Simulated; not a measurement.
# S4Os2, r2SCAN: a self-consistent calculation at fixed positions

Program: an electronic-structure code (development build), plane waves with its own PAW datasets. The cell is a known structure type with other elements put in, at an estimated volume. It was generated, and needn't be a real material.

## Input

Lengths are in Å, energies in eV and positions fractional. Keys for the starting density, mixing and convergence are left out.

```yaml
crystal:
  lattice:
    - [5.565009, 0.0, 0.0]
    - [0.0, 5.565009, 0.0]
    - [0.0, 0.0, 3.935776]
  atoms:
    - { symbol: S, position: [0.313, 0.313, 0.0] }
    - { symbol: S, position: [0.187, 0.813, 0.5] }
    - { symbol: S, position: [0.687, 0.687, 0.0] }
    - { symbol: S, position: [0.813, 0.187, 0.5] }
    - { symbol: Os, position: [0.0, 0.0, 0.0] }
    - { symbol: Os, position: [0.5, 0.5, 0.5] }
kpoints:
  mp_grid: { grid: [3, 3, 5], shift: [0.0, 0.0, 0.0] }
magnetization:
  spin_polarized: false
scf:
  occupations: { method: methfessel_paxton, width: 0.0671 }
  lower_state_search: "off"
hamiltonian:
  pseudopotentials: { kind: paw }
  xc: r2scan
basis:
  ecutwfc: 500
```

## Result

- Free energy: -26418.9078 eV per cell, -4403.1513 eV per atom (its zero depends on the PAW datasets)
- Energy extrapolated to zero smearing: -26418.9084 eV per cell
- Valence electrons: 56
- k-points at the start of the run: 9
- Spin: not polarised

Electrons near each atom are the smooth valence density's integral over a sphere (radii in Å: S 1.32, Os 1.40). The spheres may overlap, only waves up to 11 Å⁻¹ are summed, and the values aren't ionic charges.

| Atom | Electrons |
|---|---|
| S 1 | 5.33 |
| S 2 | 5.33 |
| S 3 | 5.33 |
| S 4 | 5.33 |
| Os 5 | 14.71 |
| Os 6 | 14.71 |

Long-wave Fourier components of the smooth valence density, as the integral over the cell of the density times exp(-iG·r), in electrons:

| h k l | d, Å | Re | Im |
|---|---|---|---|
| 1 1 0 | 3.935 | 24.5 | 0.00 |
| 1 -1 0 | 3.935 | 24.5 | 0.00 |
| 0 1 1 | 3.213 | 14.8 | 0.00 |
| 0 1 -1 | 3.213 | 14.8 | 0.00 |
| 1 0 1 | 3.213 | 14.8 | 0.00 |
| 1 0 -1 | 3.213 | 14.8 | 0.00 |
| 1 1 1 | 2.783 | -7.45 | 0.00 |
| 1 1 -1 | 2.783 | -7.45 | 0.00 |
| 1 -1 1 | 2.783 | 7.45 | 0.00 |
| 1 -1 -1 | 2.783 | 7.45 | 0.00 |
| 0 2 0 | 2.783 | 10.5 | 0.00 |
| 2 0 0 | 2.783 | 10.5 | 0.00 |
| 1 2 0 | 2.489 | 4.59 | 0.00 |
| 1 -2 0 | 2.489 | -4.59 | 0.00 |

This state isn't known to be the ground state.
